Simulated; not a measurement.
# Cu8S8, a composed functional: a self-consistent calculation at fixed positions

Program: an electronic-structure code (development build), plane waves with its own PAW datasets. The cell is a slab in vacuum. It was generated, and needn't be a real material.

## Input

Lengths are in Å, energies in eV and positions fractional. Keys for the starting density, mixing and convergence are left out.

```yaml
crystal:
  lattice:
    - [27.35493, 0.0, 0.0]
    - [-0.014218, 3.503961, 0.0]
    - [0.0, 0.0, 19.3098125]
  atoms:
    - { symbol: Cu, position: [0.952145, 0.734029, 0.48259213] }
    - { symbol: Cu, position: [0.194611, 0.240448, 0.55980929] }
    - { symbol: Cu, position: [0.530458, 0.739325, 0.50999239] }
    - { symbol: Cu, position: [0.281331, 0.243727, 0.44019071] }
    - { symbol: Cu, position: [0.398104, 0.236355, 0.47834956] }
    - { symbol: Cu, position: [0.642006, 0.730095, 0.53758148] }
    - { symbol: Cu, position: [0.075866, 0.238295, 0.52846898] }
    - { symbol: Cu, position: [0.840975, 0.757859, 0.4444898] }
    - { symbol: S, position: [0.91057, 0.272228, 0.51504806] }
    - { symbol: S, position: [0.162485, 0.751101, 0.50989611] }
    - { symbol: S, position: [0.559227, 0.256348, 0.55357838] }
    - { symbol: S, position: [0.810956, 0.763444, 0.55640965] }
    - { symbol: S, position: [0.447829, 0.743943, 0.51789238] }
    - { symbol: S, position: [0.699238, 0.235655, 0.52438419] }
    - { symbol: S, position: [0.020769, 0.74963, 0.54216818] }
    - { symbol: S, position: [0.270582, 0.254802, 0.54316515] }
kpoints:
  mp_grid: { grid: [1, 5, 1], shift: [0.0, 0.0, 0.0] }
magnetization:
  spin_polarized: false
scf:
  occupations: { method: fermi_dirac }
  lower_state_search: "off"
hamiltonian:
  pseudopotentials: { kind: paw }
  xc: { exchange: rpbe, correlation: lyp }
efield:
  axis: 3
  dipole_correction: true
  amplitude: 0.297
basis:
  ecutwfc: 420
```

## Result

- Free energy: -60293.7167 eV per cell, -3768.3573 eV per atom (its zero depends on the PAW datasets)
- Energy extrapolated to zero smearing: -60293.4480 eV per cell
- Valence electrons: 200
- k-points at the start of the run: 3
- Spin: not polarised

Electrons near each atom are the smooth valence density's integral over a sphere (radii in Å: Cu 1.40, S 1.32). The spheres may overlap, only waves up to 11 Å⁻¹ are summed, and the values aren't ionic charges.

| Atom | Electrons |
|---|---|
| Cu 1 | 18.79 |
| Cu 2 | 18.86 |
| Cu 3 | 18.90 |
| Cu 4 | 18.41 |
| Cu 5 | 18.16 |
| Cu 6 | 18.14 |
| Cu 7 | 18.18 |
| Cu 8 | 18.06 |
| S 9 | 5.28 |
| S 10 | 5.29 |
| S 11 | 5.43 |
| S 12 | 4.87 |
| S 13 | 5.22 |
| S 14 | 5.02 |
| S 15 | 5.27 |
| S 16 | 5.44 |

Long-wave Fourier components of the smooth valence density, as its integral over the cell times exp(-iG·r), in electrons:

| h k l | d, Å | Re | Im |
|---|---|---|---|
| 1 0 0 | 27.355 | 4.68 | -13.6 |
| 0 0 1 | 19.310 | -192 | 7.50 |
| 1 0 1 | 15.775 | -3.38 | 11.9 |
| 1 0 -1 | 15.775 | -4.59 | 13.0 |
| 2 0 0 | 13.677 | 5.55 | 0.42 |
| 2 0 1 | 11.161 | 15.4 | 2.93 |
| 2 0 -1 | 11.161 | -31.2 | -3.40 |
| 0 0 2 | 9.655 | 168 | -13.7 |
| 3 0 0 | 9.118 | -7.44 | 27.0 |
| 1 0 2 | 9.104 | 0.93 | -8.10 |
| 1 0 -2 | 9.104 | 3.12 | -10.5 |
| 3 0 1 | 8.245 | 8.12 | -27.6 |
| 3 0 -1 | 8.245 | 4.47 | -22.1 |
| 2 0 2 | 7.888 | -29.2 | -6.05 |

This state isn't known to be the ground state.
